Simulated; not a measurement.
# Sr4Sn2S8, a composed functional: a self-consistent calculation at fixed positions

Program: an electronic-structure code (development build), plane waves with its own PAW datasets. The cell is strained, with displaced atoms. It was generated, and needn't be a real material.

## Input

Lengths are in Å, energies in eV and positions fractional. Keys for the starting density, mixing and convergence are left out.

```yaml
crystal:
  lattice:
    - [-10.155272, -0.266963, -0.290036]
    - [-0.032668, -5.198679, 3.617573]
    - [0.243231, 5.208503, 3.631558]
  atoms:
    - { symbol: Sr, position: [0.00405, 0.237109, 0.204708] }
    - { symbol: Sr, position: [0.475709, 0.228753, 0.20231] }
    - { symbol: Sr, position: [0.734809, 0.467514, 0.816788] }
    - { symbol: Sr, position: [0.235944, 0.87439, 0.466338] }
    - { symbol: Sn, position: [0.7617, 0.899848, 0.478574] }
    - { symbol: Sn, position: [0.272655, 0.483575, 0.95277] }
    - { symbol: S, position: [0.941787, 0.079667, 0.577901] }
    - { symbol: S, position: [0.063006, 0.68486, 0.104456] }
    - { symbol: S, position: [0.54799, 0.086198, 0.648728] }
    - { symbol: S, position: [0.447644, 0.673957, 0.104052] }
    - { symbol: S, position: [0.755977, 0.499668, 0.382615] }
    - { symbol: S, position: [0.23869, 0.388759, 0.516254] }
    - { symbol: S, position: [0.741554, 0.922839, 0.127999] }
    - { symbol: S, position: [0.223604, 0.077086, 0.945137] }
kpoints:
  mp_grid: { grid: [2, 3, 3], shift: [0.5, 0.0, 0.0] }
magnetization:
  spin_polarized: false
scf:
  occupations: { method: fermi_dirac }
  lower_state_search: "off"
hamiltonian:
  pseudopotentials: { kind: paw }
  xc:
    exchange: { pbe: { weight: 1.0, kappa: 0.629, mu: 0.2062 } }
    correlation: lyp
basis:
  ecutwfc: 420
```

## Result

- Free energy: -33348.4925 eV per cell, -2382.0352 eV per atom (its zero depends on the PAW datasets)
- Energy extrapolated to zero smearing: -33348.4925 eV per cell
- Valence electrons: 116
- k-points at the start of the run: 9
- Spin: not polarised

Electrons near each atom are the smooth valence density's integral over a sphere (radii in Å: Sr 1.40, Sn 1.40, S 1.32). The spheres may overlap, only waves up to 11 Å⁻¹ are summed, and the values aren't ionic charges.

| Atom | Electrons |
|---|---|
| Sr 1 | 8.03 |
| Sr 2 | 7.99 |
| Sr 3 | 8.02 |
| Sr 4 | 8.05 |
| Sn 5 | 12.72 |
| Sn 6 | 12.48 |
| S 7 | 5.59 |
| S 8 | 5.30 |
| S 9 | 5.26 |
| S 10 | 5.51 |
| S 11 | 5.38 |
| S 12 | 5.30 |
| S 13 | 5.47 |
| S 14 | 5.33 |

Long-wave Fourier components of the smooth valence density, as its integral over the cell times exp(-iG·r), in electrons:

| h k l | d, Å | Re | Im |
|---|---|---|---|
| 1 0 0 | 10.132 | 0.18 | -1.75 |
| 0 0 1 | 5.943 | -0.37 | -12.0 |
| 0 1 0 | 5.940 | 1.81 | -4.96 |
| 1 0 -1 | 5.308 | -4.62 | -14.4 |
| 0 1 -1 | 5.198 | -23.0 | -0.08 |
| 1 -1 0 | 5.163 | 8.52 | 10.1 |
| 1 1 0 | 5.087 | -1.95 | 11.5 |
| 2 0 0 | 5.066 | -25.7 | 1.50 |
| 1 0 1 | 4.961 | -4.30 | -19.2 |
| 1 1 -1 | 4.727 | -0.41 | -0.52 |
| 1 -1 1 | 4.529 | 3.20 | 0.56 |
| 2 0 -1 | 4.011 | 5.83 | 12.5 |
| 2 -1 0 | 3.888 | 5.95 | 12.9 |
| 2 1 0 | 3.822 | 8.23 | -16.5 |

This state isn't known to be the ground state.
